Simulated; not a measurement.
# Ga3Mg3La3, PBE: a self-consistent calculation at fixed positions

Program: an electronic-structure code (development build), plane waves with its own PAW datasets. The cell is disordered. It was generated, and needn't be a real material.

## Input

Lengths are in Å, energies in eV and positions fractional. Keys for the starting density, mixing and convergence are left out.

```yaml
crystal:
  lattice:
    - [6.158319, 3.992712, -0.919804]
    - [-1.280432, 4.421465, 0.126626]
    - [0.374393, 1.013921, 7.55538]
  atoms:
    - { symbol: Ga, position: [0.390214, 0.772236, 0.275023] }
    - { symbol: Ga, position: [0.191161, 0.668019, 0.026793] }
    - { symbol: Ga, position: [0.246857, 0.192804, 0.874882] }
    - { symbol: Mg, position: [0.894273, 0.716282, 0.808264] }
    - { symbol: Mg, position: [0.724577, 0.727243, 0.133201] }
    - { symbol: Mg, position: [0.022309, 0.192134, 0.144753] }
    - { symbol: La, position: [0.726442, 0.134053, 0.438361] }
    - { symbol: La, position: [0.126013, 0.457334, 0.484402] }
    - { symbol: La, position: [0.489119, 0.61688, 0.743511] }
kpoints:
  mp_grid: { grid: [3, 4, 3], shift: [0.0, 0.0, 0.0] }
magnetization:
  spin_polarized: false
scf:
  occupations: { method: fermi_dirac }
  lower_state_search: "off"
hamiltonian:
  pseudopotentials: { kind: paw }
  xc: pbe
basis:
  ecutwfc: 420
```

## Result

- Free energy: -35870.5923 eV per cell, -3985.6214 eV per atom (its zero depends on the PAW datasets)
- Energy extrapolated to zero smearing: -35870.4592 eV per cell
- Valence electrons: 102
- k-points at the start of the run: 19
- Spin: not polarised

Electrons near each atom are the smooth valence density's integral over a sphere (radii in Å: Ga 1.40, Mg 1.40, La 1.40). The spheres may overlap, only waves up to 11 Å⁻¹ are summed, and the values aren't ionic charges.

| Atom | Electrons |
|---|---|
| Ga 1 | 11.93 |
| Ga 2 | 12.15 |
| Ga 3 | 12.09 |
| Mg 4 | 9.01 |
| Mg 5 | 8.96 |
| Mg 6 | 9.08 |
| La 7 | 8.27 |
| La 8 | 8.25 |
| La 9 | 8.24 |

Long-wave Fourier components of the smooth valence density, as its integral over the cell times exp(-iG·r), in electrons:

| h k l | d, Å | Re | Im |
|---|---|---|---|
| 0 0 1 | 7.545 | 16.0 | -6.22 |
| 1 0 0 | 7.084 | 6.26 | -15.6 |
| 1 0 -1 | 5.307 | 6.00 | -13.1 |
| 1 0 1 | 5.032 | 10.7 | -10.6 |
| 0 1 0 | 4.366 | -6.80 | 16.2 |
| 1 1 0 | 4.312 | -6.32 | -5.82 |
| 0 1 1 | 4.052 | 5.44 | 3.20 |
| 1 1 1 | 3.946 | -17.7 | -16.0 |
| 0 0 2 | 3.773 | -4.89 | 4.42 |
| 1 1 -1 | 3.570 | 5.92 | 6.83 |
| 0 1 -1 | 3.554 | -5.92 | 13.8 |
| 2 0 0 | 3.542 | -13.3 | -0.20 |
| 1 0 -2 | 3.406 | 2.69 | -1.39 |
| 1 -1 0 | 3.315 | 3.85 | 14.5 |

This state isn't known to be the ground state.
